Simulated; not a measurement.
# Fe2In4S8, PBE: a self-consistent calculation at fixed positions

Program: an electronic-structure code (development build), plane waves with its own PAW datasets. The cell matches entry 9012326 of the Crystallography Open Database, at 1.000 times its volume per atom.

## Input

Lengths are in Å, energies in eV and positions fractional. Keys for the starting density, mixing and convergence are left out.

```yaml
crystal:
  lattice:
    - [0.0, 5.299889, 5.299889]
    - [5.299889, 0.0, 5.299889]
    - [5.299889, 5.299889, 0.0]
  atoms:
    - { symbol: Fe, position: [0.0, 0.0, 0.0] }
    - { symbol: Fe, position: [0.25, 0.25, 0.25] }
    - { symbol: In, position: [0.625, 0.625, 0.625] }
    - { symbol: In, position: [0.125, 0.625, 0.625] }
    - { symbol: In, position: [0.625, 0.625, 0.125] }
    - { symbol: In, position: [0.625, 0.125, 0.625] }
    - { symbol: S, position: [0.384, 0.384, 0.384] }
    - { symbol: S, position: [0.402, 0.866, 0.866] }
    - { symbol: S, position: [0.384, 0.384, 0.848] }
    - { symbol: S, position: [0.866, 0.402, 0.866] }
    - { symbol: S, position: [0.848, 0.384, 0.384] }
    - { symbol: S, position: [0.866, 0.866, 0.866] }
    - { symbol: S, position: [0.384, 0.848, 0.384] }
    - { symbol: S, position: [0.866, 0.866, 0.402] }
kpoints:
  mp_grid: { grid: [3, 3, 3], shift: [0.0, 0.0, 0.0] }
magnetization:
  spin_polarized: false
scf:
  occupations: { method: fermi_dirac }
  lower_state_search: "off"
hamiltonian:
  pseudopotentials: { kind: paw }
  xc: pbe
basis:
  ecutwfc: 420
```

## Result

- Free energy: -38570.9068 eV per cell, -2755.0648 eV per atom (its zero depends on the PAW datasets)
- Energy extrapolated to zero smearing: -38570.5800 eV per cell
- Valence electrons: 132
- k-points at the start of the run: 4
- Spin: not polarised

Electrons near each atom are the smooth valence density's integral over a sphere (radii in Å: Fe 1.40, In 1.40, S 1.32). The spheres may overlap, only waves up to 11 Å⁻¹ are summed, and the values aren't ionic charges.

| Atom | Electrons |
|---|---|
| Fe 1 | 15.22 |
| Fe 2 | 15.22 |
| In 3 | 11.56 |
| In 4 | 11.56 |
| In 5 | 11.56 |
| In 6 | 11.56 |
| S 7 | 5.38 |
| S 8 | 5.38 |
| S 9 | 5.38 |
| S 10 | 5.38 |
| S 11 | 5.38 |
| S 12 | 5.38 |
| S 13 | 5.38 |
| S 14 | 5.38 |

Long-wave Fourier components of the smooth valence density, as its integral over the cell times exp(-iG·r), in electrons:

| h k l | d, Å | Re | Im |
|---|---|---|---|
| 0 0 1 | 6.120 | -3.46 | 3.46 |
| 0 1 0 | 6.120 | -3.46 | 3.46 |
| 1 0 0 | 6.120 | -3.46 | 3.46 |
| 1 1 1 | 6.120 | -3.46 | -3.46 |
| 0 1 -1 | 3.748 | 25.6 | 0.00 |
| 1 0 -1 | 3.748 | 25.6 | 0.00 |
| 1 1 2 | 3.748 | 25.6 | 0.00 |
| 1 2 1 | 3.748 | 25.6 | 0.00 |
| 1 -1 0 | 3.748 | 25.6 | 0.00 |
| 2 1 1 | 3.748 | 25.6 | 0.00 |
| 1 1 -1 | 3.196 | 22.5 | -22.5 |
| 1 2 0 | 3.196 | 22.5 | 22.5 |
| 2 1 0 | 3.196 | 22.5 | 22.5 |
| 2 2 1 | 3.196 | 22.5 | -22.5 |

This state isn't known to be the ground state.
